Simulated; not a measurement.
# F12Bi4, PBEsol: a self-consistent calculation at fixed positions

Program: an electronic-structure code (development build), plane waves with its own PAW datasets. The cell is a slab in vacuum. It was generated, and needn't be a real material.

## Input

Lengths are in Å, energies in eV and positions fractional. Keys for the starting density, mixing and convergence are left out.

```yaml
crystal:
  lattice:
    - [5.461256, 0.0, 0.0]
    - [-0.136898, -7.368181, 0.0]
    - [0.0, 0.0, 21.3820338]
  atoms:
    - { symbol: F, position: [0.337699, 0.745343, 0.48063803] }
    - { symbol: F, position: [0.170022, 0.745744, 0.63842403] }
    - { symbol: F, position: [0.86294, 0.245564, 0.59676458] }
    - { symbol: F, position: [0.653134, 0.242594, 0.4461424] }
    - { symbol: F, position: [0.851232, 0.927429, 0.51323898] }
    - { symbol: F, position: [0.647987, 0.943455, 0.36157597] }
    - { symbol: F, position: [0.391675, 0.458383, 0.5582152] }
    - { symbol: F, position: [0.139714, 0.450849, 0.40523674] }
    - { symbol: Bi, position: [0.991232, 0.73776, 0.45288113] }
    - { symbol: Bi, position: [0.527781, 0.769469, 0.59991628] }
    - { symbol: Bi, position: [0.492806, 0.26353, 0.62299639] }
    - { symbol: Bi, position: [0.042806, 0.24902, 0.47699695] }
    - { symbol: F, position: [0.849252, 0.575235, 0.51366627] }
    - { symbol: F, position: [0.634955, 0.561476, 0.37082219] }
    - { symbol: F, position: [0.366762, 0.070169, 0.55800338] }
    - { symbol: F, position: [0.160555, 0.079176, 0.41412213] }
kpoints:
  mp_grid: { grid: [4, 3, 1], shift: [0.0, 0.0, 0.0] }
magnetization:
  spin_polarized: false
scf:
  occupations: { method: fermi_dirac }
hamiltonian:
  pseudopotentials: { kind: paw }
  xc: pbesol
basis:
  ecutwfc: 420
efield:
  axis: 3
  dipole_correction: true
  amplitude: -0.067
```

## Result

- Free energy: -58564.4696 eV per cell, -3660.2794 eV per atom (its zero depends on the PAW datasets)
- Energy extrapolated to zero smearing: -58564.2329 eV per cell
- Valence electrons: 144
- k-points at the start of the run: 7
- Spin: not polarised

Electrons near each atom are the smooth valence density's integral over a sphere (radii in Å: F 0.96, Bi 1.40). The spheres may overlap, only waves up to 11 Å⁻¹ are summed, and the values aren't ionic charges.

| Atom | Electrons |
|---|---|
| F 1 | 6.69 |
| F 2 | 6.64 |
| F 3 | 6.65 |
| F 4 | 6.58 |
| F 5 | 6.70 |
| F 6 | 6.36 |
| F 7 | 6.66 |
| F 8 | 6.62 |
| Bi 9 | 13.01 |
| Bi 10 | 12.50 |
| Bi 11 | 12.78 |
| Bi 12 | 12.75 |
| F 13 | 6.76 |
| F 14 | 6.38 |
| F 15 | 6.66 |
| F 16 | 6.69 |

Long-wave Fourier components of the smooth valence density, as its integral over the cell times exp(-iG·r), in electrons:

| h k l | d, Å | Re | Im |
|---|---|---|---|
| 0 0 1 | 21.382 | -123 | 6.66 |
| 0 0 2 | 10.691 | 71.0 | -7.97 |
| 0 1 0 | 7.368 | -1.10 | 0.96 |
| 0 0 3 | 7.127 | -15.8 | 2.47 |
| 0 1 1 | 6.966 | 3.40 | 0.16 |
| 0 1 -1 | 6.966 | -1.34 | -0.72 |
| 0 1 2 | 6.067 | -3.72 | -1.92 |
| 0 1 -2 | 6.067 | 2.36 | 0.46 |
| 1 0 0 | 5.460 | -2.42 | -0.69 |
| 0 0 4 | 5.346 | -18.1 | 6.80 |
| 1 0 1 | 5.290 | 2.92 | -12.6 |
| 1 0 -1 | 5.290 | -8.71 | 15.0 |
| 0 1 3 | 5.123 | 1.45 | 1.90 |
| 0 1 -3 | 5.123 | -1.68 | -1.96 |

This state isn't known to be the ground state.
